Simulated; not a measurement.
# Ba2H2I2, r2SCAN: a self-consistent calculation at fixed positions

Program: an electronic-structure code (development build), plane waves with its own PAW datasets. The cell is strained, with displaced atoms. It was generated, and needn't be a real material.

## Input

Lengths are in Å, energies in eV and positions fractional. Keys for the starting density, mixing and convergence are left out.

```yaml
crystal:
  lattice:
    - [4.691878, -0.003755, 0.015504]
    - [-0.003755, 4.710687, -0.01154]
    - [0.025263, -0.018804, 7.676841]
  atoms:
    - { symbol: Ba, position: [0.994121, 0.503377, 0.20315] }
    - { symbol: Ba, position: [0.492498, 0.954195, 0.817539] }
    - { symbol: H, position: [0.005132, 0.992124, 0.00885] }
    - { symbol: H, position: [0.464428, 0.485253, 0.998565] }
    - { symbol: I, position: [0.974926, 0.494569, 0.664531] }
    - { symbol: I, position: [0.504557, 0.985089, 0.302016] }
kpoints:
  mp_grid: { grid: [4, 4, 3], shift: [0.0, 0.0, 0.0] }
magnetization:
  spin_polarized: false
scf:
  occupations: { method: fermi_dirac }
  lower_state_search: "off"
hamiltonian:
  pseudopotentials: { kind: paw }
  xc: r2scan
basis:
  ecutwfc: 500
```

## Result

- Free energy: -27025.1285 eV per cell, -4504.1881 eV per atom (its zero depends on the PAW datasets)
- Energy extrapolated to zero smearing: -27025.1285 eV per cell
- Valence electrons: 56
- k-points at the start of the run: 26
- Spin: not polarised

Electrons near each atom are the smooth valence density's integral over a sphere (radii in Å: Ba 1.40, H 0.66, I 1.40). The spheres may overlap, only waves up to 11 Å⁻¹ are summed, and the values aren't ionic charges.

| Atom | Electrons |
|---|---|
| Ba 1 | 7.35 |
| Ba 2 | 7.33 |
| H 3 | 0.63 |
| H 4 | 0.63 |
| I 5 | 15.18 |
| I 6 | 15.19 |

Long-wave Fourier components of the smooth valence density, as its integral over the cell times exp(-iG·r), in electrons:

| h k l | d, Å | Re | Im |
|---|---|---|---|
| 0 0 1 | 7.677 | -5.12 | -1.79 |
| 0 1 0 | 4.711 | -0.31 | 2.62 |
| 1 0 0 | 4.692 | -0.12 | 2.19 |
| 0 1 -1 | 4.024 | 2.71 | 13.6 |
| 1 0 1 | 4.015 | -3.86 | 11.3 |
| 0 1 1 | 4.006 | 3.19 | -12.7 |
| 1 0 -1 | 3.992 | -1.97 | -14.1 |
| 0 0 2 | 3.838 | -20.9 | -2.41 |
| 1 -1 0 | 3.327 | -28.1 | 0.76 |
| 1 1 0 | 3.322 | -27.9 | -3.91 |
| 1 -1 1 | 3.062 | 9.11 | 1.71 |
| 1 1 1 | 3.050 | 9.78 | 2.37 |
| 1 1 -1 | 3.047 | 5.71 | -0.35 |
| 1 -1 -1 | 3.043 | 6.44 | -0.55 |

This state isn't known to be the ground state.
